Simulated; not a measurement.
# Ti2Sb4, a composed functional: a self-consistent calculation at fixed positions

Program: an electronic-structure code (development build), plane waves with its own PAW datasets. The cell is a known structure type with other elements put in, at an estimated volume. It was generated, and needn't be a real material.

## Input

Lengths are in Å, energies in eV and positions fractional. Keys for the starting density, mixing and convergence are left out.

```yaml
crystal:
  lattice:
    - [0.0, 2.85588212, 4.87941326]
    - [0.0, -2.85588212, 4.87941326]
    - [5.03271081, 2.85588212, 0.0]
  atoms:
    - { symbol: Ti, position: [0.0, 0.0, 0.0], spin: 1.0 }
    - { symbol: Ti, position: [0.25, 0.25, 0.5], spin: -1.0 }
    - { symbol: Sb, position: [0.667, 0.333, 0.666] }
    - { symbol: Sb, position: [0.333, 0.667, 0.334] }
    - { symbol: Sb, position: [0.583, 0.917, 0.834] }
    - { symbol: Sb, position: [0.917, 0.583, 0.166] }
kpoints:
  mp_grid: { grid: [4, 4, 4], shift: [0, 0, 0] }
magnetization:
  spin_polarized: true
scf:
  occupations: { method: fermi_dirac }
hamiltonian:
  pseudopotentials: { kind: paw }
  xc: { preset: r2scan0, exx: 0.189 }
basis:
  ecutwfc: 500
```

## Result

- Free energy: -31002.8134 eV per cell, -5167.1356 eV per atom (its zero depends on the PAW datasets)
- Energy extrapolated to zero smearing: -31002.7876 eV per cell
- Valence electrons: 84
- k-points at the start of the run: 18
- Spin: collinear
- Total spin moment of the cell: about 0.0 μB

Electrons near each atom are the smooth valence density's integral over a sphere (radii in Å: Ti 1.40, Sb 1.40). The spheres may overlap, only waves up to 11 Å⁻¹ are summed, and the values aren't ionic charges. The spin moments are the program's own, from other spheres that don't overlap.

| Atom | Electrons | Spin moment, μB |
|---|---|---|
| Ti 1 | 10.57 | 1.36 |
| Ti 2 | 10.57 | -1.36 |
| Sb 3 | 13.13 | -0.02 |
| Sb 4 | 13.13 | -0.02 |
| Sb 5 | 13.13 | 0.02 |
| Sb 6 | 13.13 | 0.02 |

Long-wave Fourier components of the smooth valence density, as its integral over the cell times exp(-iG·r), in electrons:

| h k l | d, Å | Re | Im |
|---|---|---|---|
| 1 0 0 | 4.427 | -2.15 | 2.15 |
| 1 0 1 | 4.427 | -2.15 | -2.15 |
| 0 1 0 | 4.427 | -2.15 | 2.15 |
| 0 1 -1 | 4.427 | -2.15 | -2.15 |
| 1 1 -1 | 3.503 | -3.89 | 0.00 |
| 1 1 1 | 3.503 | -3.89 | 0.00 |
| 0 1 1 | 2.774 | 23.4 | 23.4 |
| 0 1 -2 | 2.774 | 23.4 | -23.4 |
| 1 0 2 | 2.774 | 23.4 | -23.4 |
| 1 0 -1 | 2.774 | 23.4 | 23.4 |
| 2 1 0 | 2.721 | -1.55 | -1.55 |
| 2 1 1 | 2.721 | -1.55 | 1.55 |
| 1 2 0 | 2.721 | -1.55 | -1.55 |
| 1 2 -1 | 2.721 | -1.55 | 1.55 |

This state isn't known to be the ground state.
